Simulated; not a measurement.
# Cr2O2S4Nd2, r2SCAN: a self-consistent calculation at fixed positions

Program: an electronic-structure code (development build), plane waves with its own PAW datasets. The cell is strained, with displaced atoms. It was generated, and needn't be a real material.

## Input

Lengths are in Å, energies in eV and positions fractional. Keys for the starting density, mixing and convergence are left out.

```yaml
crystal:
  lattice:
    - [-0.058641, 0.004, 3.706851]
    - [0.024747, -7.987538, -0.009039]
    - [5.735011, 0.004195, 1.762108]
  atoms:
    - { symbol: Cr, position: [0.520936, 0.512393, 0.013436] }
    - { symbol: Cr, position: [0.981888, 0.992904, 0.015505] }
    - { symbol: O, position: [0.858921, 0.942912, 0.326802] }
    - { symbol: O, position: [0.224462, 0.073961, 0.67534] }
    - { symbol: S, position: [0.56352, 0.783048, 0.902461] }
    - { symbol: S, position: [0.442894, 0.195272, 0.084176] }
    - { symbol: Nd, position: [0.239091, 0.812709, 0.508652] }
    - { symbol: Nd, position: [0.738988, 0.217063, 0.52863] }
    - { symbol: S, position: [0.854062, 0.552887, 0.300468] }
    - { symbol: S, position: [0.172936, 0.466321, 0.715429] }
kpoints:
  mp_grid: { grid: [5, 3, 3], shift: [0.5, 0.5, 0.5] }
magnetization:
  spin_polarized: false
scf:
  occupations: { method: fermi_dirac }
  lower_state_search: standard
hamiltonian:
  pseudopotentials: { kind: paw }
  xc: r2scan
basis:
  ecutwfc: 500
```

## Result

- Free energy: -26222.6614 eV per cell, -2622.2661 eV per atom (its zero depends on the PAW datasets)
- Energy extrapolated to zero smearing: -26222.1801 eV per cell
- Valence electrons: 92
- k-points at the start of the run: 23
- Spin: not polarised

Electrons near each atom are the smooth valence density's integral over a sphere (radii in Å: Cr 1.40, O 0.95, S 1.32, Nd 1.40). The spheres may overlap, only waves up to 11 Å⁻¹ are summed, and the values aren't ionic charges.

| Atom | Electrons |
|---|---|
| Cr 1 | 13.24 |
| Cr 2 | 13.59 |
| O 3 | 5.75 |
| O 4 | 5.73 |
| S 5 | 5.46 |
| S 6 | 5.36 |
| Nd 7 | 11.53 |
| Nd 8 | 11.51 |
| S 9 | 5.35 |
| S 10 | 5.36 |

Long-wave Fourier components of the smooth valence density, as its integral over the cell times exp(-iG·r), in electrons:

| h k l | d, Å | Re | Im |
|---|---|---|---|
| 0 1 0 | 7.987 | 10.4 | 1.16 |
| 0 0 1 | 5.762 | 3.24 | 0.86 |
| 0 1 1 | 4.679 | -3.14 | 1.48 |
| 0 1 -1 | 4.667 | -8.95 | 1.93 |
| 0 2 0 | 3.994 | 14.4 | -0.50 |
| 1 0 0 | 3.561 | 1.30 | 1.25 |
| 1 0 1 | 3.495 | 3.13 | 0.08 |
| 0 2 1 | 3.287 | 24.0 | -6.91 |
| 0 2 -1 | 3.278 | 20.8 | 0.85 |
| 1 -1 0 | 3.256 | 11.7 | -3.56 |
| 1 1 0 | 3.249 | 24.8 | -0.40 |
| 1 -1 1 | 3.204 | 27.2 | -1.00 |
| 1 1 1 | 3.201 | 10.2 | -2.45 |
| 0 0 2 | 2.881 | 22.6 | -5.51 |

This state isn't known to be the ground state.
